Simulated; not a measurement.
# Zn4P6Cl2, PBE: a self-consistent calculation at fixed positions

Program: an electronic-structure code (development build), plane waves with its own PAW datasets. The cell is a known structure type with other elements put in, then strained and with its atoms displaced. It was generated, and needn't be a real material.

## Input

Lengths are in Å, energies in eV and positions fractional. Keys for the starting density, mixing and convergence are left out.

```yaml
crystal:
  lattice:
    - [3.635393, 4.083228, 0.018857]
    - [3.680757, -4.123467, 0.007158]
    - [1.275295, -0.01681, -6.768555]
  atoms:
    - { symbol: Zn, position: [0.166151, 0.862072, 0.01678] }
    - { symbol: Zn, position: [0.834857, 0.158792, 0.514442] }
    - { symbol: Zn, position: [0.611812, 0.346684, 0.936917] }
    - { symbol: Zn, position: [0.322815, 0.654263, 0.449464] }
    - { symbol: P, position: [0.169392, 0.087929, 0.682567] }
    - { symbol: P, position: [0.082594, 0.17271, 0.170558] }
    - { symbol: P, position: [0.042097, 0.427175, 0.973935] }
    - { symbol: P, position: [0.444522, 0.039084, 0.441892] }
    - { symbol: P, position: [0.398433, 0.320872, 0.250915] }
    - { symbol: P, position: [0.30016, 0.411164, 0.757462] }
    - { symbol: Cl, position: [0.5883, 0.917651, 0.021437] }
    - { symbol: Cl, position: [0.917625, 0.561472, 0.539265] }
kpoints:
  mp_grid: { grid: [4, 4, 3], shift: [0.5, 0.0, 0.5] }
magnetization:
  spin_polarized: false
scf:
  occupations: { method: fermi_dirac }
  lower_state_search: "off"
hamiltonian:
  pseudopotentials: { kind: paw }
  xc: pbe
basis:
  ecutwfc: 420
```

## Result

- Free energy: -19969.5912 eV per cell, -1664.1326 eV per atom (its zero depends on the PAW datasets)
- Energy extrapolated to zero smearing: -19969.5911 eV per cell
- Valence electrons: 92
- k-points at the start of the run: 24
- Spin: not polarised

Electrons near each atom are the smooth valence density's integral over a sphere (radii in Å: Zn 1.40, P 1.39, Cl 1.28). The spheres may overlap, only waves up to 11 Å⁻¹ are summed, and the values aren't ionic charges.

| Atom | Electrons |
|---|---|
| Zn 1 | 11.55 |
| Zn 2 | 11.56 |
| Zn 3 | 11.63 |
| Zn 4 | 11.75 |
| P 5 | 5.15 |
| P 6 | 5.63 |
| P 7 | 5.57 |
| P 8 | 5.32 |
| P 9 | 5.38 |
| P 10 | 5.50 |
| Cl 11 | 6.30 |
| Cl 12 | 6.36 |

Long-wave Fourier components of the smooth valence density, as its integral over the cell times exp(-iG·r), in electrons:

| h k l | d, Å | Re | Im |
|---|---|---|---|
| 0 0 1 | 6.773 | 0.51 | 0.67 |
| 0 1 0 | 5.438 | 0.64 | -8.74 |
| 1 0 0 | 5.382 | -0.96 | -9.67 |
| 0 1 1 | 4.561 | 8.96 | -4.38 |
| 1 0 1 | 4.519 | -10.3 | 0.13 |
| 1 -1 0 | 4.103 | -13.2 | -0.26 |
| 0 1 -1 | 3.978 | -0.96 | 3.58 |
| 1 0 -1 | 3.963 | 0.04 | -3.79 |
| 1 1 0 | 3.597 | 21.4 | 1.17 |
| 1 -1 -1 | 3.514 | 0.80 | -22.7 |
| 1 -1 1 | 3.505 | 9.75 | -20.9 |
| 1 1 1 | 3.447 | -1.31 | -0.31 |
| 0 0 2 | 3.386 | 35.1 | 4.08 |
| 0 1 2 | 3.073 | 3.83 | -2.89 |

This state isn't known to be the ground state.
